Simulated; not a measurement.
# Gd2Se2, PBE: a self-consistent calculation at fixed positions

Program: an electronic-structure code (development build), plane waves with its own PAW datasets. The cell matches entry 9008640 of the Crystallography Open Database, at 0.967 times its volume per atom.

## Input

Lengths are in Å, energies in eV and positions fractional. Keys for the starting density, mixing and convergence are left out.

```yaml
crystal:
  lattice:
    - [0.0, 2.85287682, 2.85287682]
    - [2.85287682, 0.0, 2.85287682]
    - [5.70575365, 5.70575365, 0.0]
  atoms:
    - { symbol: Gd, position: [0.0, 0.0, 0.0], spin: 7.0 }
    - { symbol: Gd, position: [0.0, 0.0, 0.5], spin: -7.0 }
    - { symbol: Se, position: [0.5, 0.5, 0.25] }
    - { symbol: Se, position: [0.5, 0.5, 0.75] }
kpoints:
  mp_grid: { grid: [6, 6, 3], shift: [0.0, 0.0, 0.0] }
magnetization:
  spin_polarized: true
scf:
  occupations: { method: fermi_dirac, width: 0.1489 }
hamiltonian:
  pseudopotentials: { kind: paw }
  xc: pbe
basis:
  ecutwfc: 420
```

## Result

- Free energy: -29610.1228 eV per cell, -7402.5307 eV per atom (its zero depends on the PAW datasets)
- Energy extrapolated to zero smearing: -29609.9884 eV per cell
- Valence electrons: 68
- k-points at the start of the run: 56 (the crystal's symmetry wasn't imposed)
- Spin: collinear
- Total spin moment of the cell: about 0.0 μB

Electrons near each atom are the smooth valence density's integral over a sphere (radii in Å: Gd 1.40, Se 1.40). The spheres may overlap, only waves up to 11 Å⁻¹ are summed, and the values aren't ionic charges. The spin moments are the program's own, from other spheres that don't overlap.

| Atom | Electrons | Spin moment, μB |
|---|---|---|
| Gd 1 | 15.78 | 6.80 |
| Gd 2 | 15.78 | -6.80 |
| Se 3 | 15.28 | 0.00 |
| Se 4 | 15.28 | 0.00 |

Long-wave Fourier components of the smooth valence density, as its integral over the cell times exp(-iG·r), in electrons:

| h k l | d, Å | Re | Im |
|---|---|---|---|
| 0 0 2 | 3.294 | -0.61 | 0.00 |
| 1 1 2 | 3.294 | -0.60 | 0.00 |
| 1 0 0 | 3.294 | -0.60 | 0.00 |
| 0 1 0 | 3.294 | -0.60 | 0.00 |
| 1 0 2 | 2.853 | 41.1 | 0.00 |
| 0 1 2 | 2.853 | 41.1 | 0.00 |
| 1 1 0 | 2.853 | 41.1 | 0.00 |
| 1 1 4 | 2.017 | 28.9 | 0.00 |
| 1 0 -2 | 2.017 | 28.9 | 0.00 |
| 0 1 -2 | 2.017 | 28.9 | 0.00 |
| 2 1 2 | 2.017 | 28.9 | 0.00 |
| 1 -1 0 | 2.017 | 28.9 | 0.00 |
| 1 2 2 | 2.017 | 28.9 | 0.00 |
| 1 0 4 | 1.720 | -3.12 | 0.00 |

This state isn't known to be the ground state.
